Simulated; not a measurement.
# Rh4Sb4, a composed functional: a self-consistent calculation at fixed positions

Program: an electronic-structure code (development build), plane waves with its own PAW datasets. The cell is a known structure type with other elements put in, at an estimated volume. It was generated, and needn't be a real material.

## Input

Lengths are in Å, energies in eV and positions fractional. Keys for the starting density, mixing and convergence are left out.

```yaml
crystal:
  lattice:
    - [5.267677, 0.0, 0.0]
    - [0.0, 5.244714, 0.0]
    - [2.489815, 0.0, 5.715693]
  atoms:
    - { symbol: Rh, position: [0.2, 0.8501, 0.1006] }
    - { symbol: Rh, position: [0.3, 0.3501, 0.3994] }
    - { symbol: Rh, position: [0.8, 0.1499, 0.8994] }
    - { symbol: Rh, position: [0.7, 0.6499, 0.6006] }
    - { symbol: Sb, position: [0.197, 0.862, 0.606] }
    - { symbol: Sb, position: [0.303, 0.362, 0.894] }
    - { symbol: Sb, position: [0.803, 0.138, 0.394] }
    - { symbol: Sb, position: [0.697, 0.638, 0.106] }
kpoints:
  mp_grid: { grid: [2, 2, 2], shift: [0, 0, 0] }
magnetization:
  spin_polarized: false
scf:
  occupations: { method: fermi_dirac }
hamiltonian:
  pseudopotentials: { kind: paw }
  xc:
    exchange: pbe
    correlation: pbe
    exx: { coeff: 0.17, omega: 0.144 }
basis:
  ecutwfc: 420
```

## Result

The hybrid ran on the mesh above. Its free energy and density were then corrected to a 4×4×3 mesh, by adding the change that a PBE run showed between the two meshes.

- Free energy: -51567.7452 eV per cell, -6445.9681 eV per atom (its zero depends on the PAW datasets)
- Valence electrons: 128
- k-points at the start of the run: 8
- Spin: not polarised

Electrons near each atom are the smooth valence density's integral over a sphere (radii in Å: Rh 1.40, Sb 1.40). The spheres may overlap, only waves up to 11 Å⁻¹ are summed, and the values aren't ionic charges.

| Atom | Electrons |
|---|---|
| Rh 1 | 16.18 |
| Rh 2 | 16.18 |
| Rh 3 | 16.18 |
| Rh 4 | 16.18 |
| Sb 5 | 13.07 |
| Sb 6 | 13.07 |
| Sb 7 | 13.07 |
| Sb 8 | 13.07 |

Long-wave Fourier components of the smooth valence density, as its integral over the cell times exp(-iG·r), in electrons:

| h k l | d, Å | Re | Im |
|---|---|---|---|
| 1 0 1 | 4.738 | -2.22 | 0.00 |
| 0 1 1 | 3.864 | 2.81 | 0.00 |
| 0 1 -1 | 3.864 | 2.81 | 0.00 |
| 1 1 0 | 3.553 | 17.3 | 0.00 |
| 1 -1 0 | 3.553 | 17.3 | 0.00 |
| 1 1 1 | 3.516 | 8.57 | 0.00 |
| 1 -1 1 | 3.516 | -8.57 | 0.00 |
| 1 0 -1 | 3.125 | 5.46 | 0.00 |
| 0 0 2 | 2.858 | 20.4 | 0.00 |
| 1 1 -1 | 2.684 | 5.05 | 0.00 |
| 1 -1 -1 | 2.684 | -5.05 | 0.00 |
| 1 1 2 | 2.637 | -35.4 | 0.00 |
| 1 -1 2 | 2.637 | -35.4 | 0.00 |
| 0 2 0 | 2.622 | -16.8 | 0.00 |

This state isn't known to be the ground state.
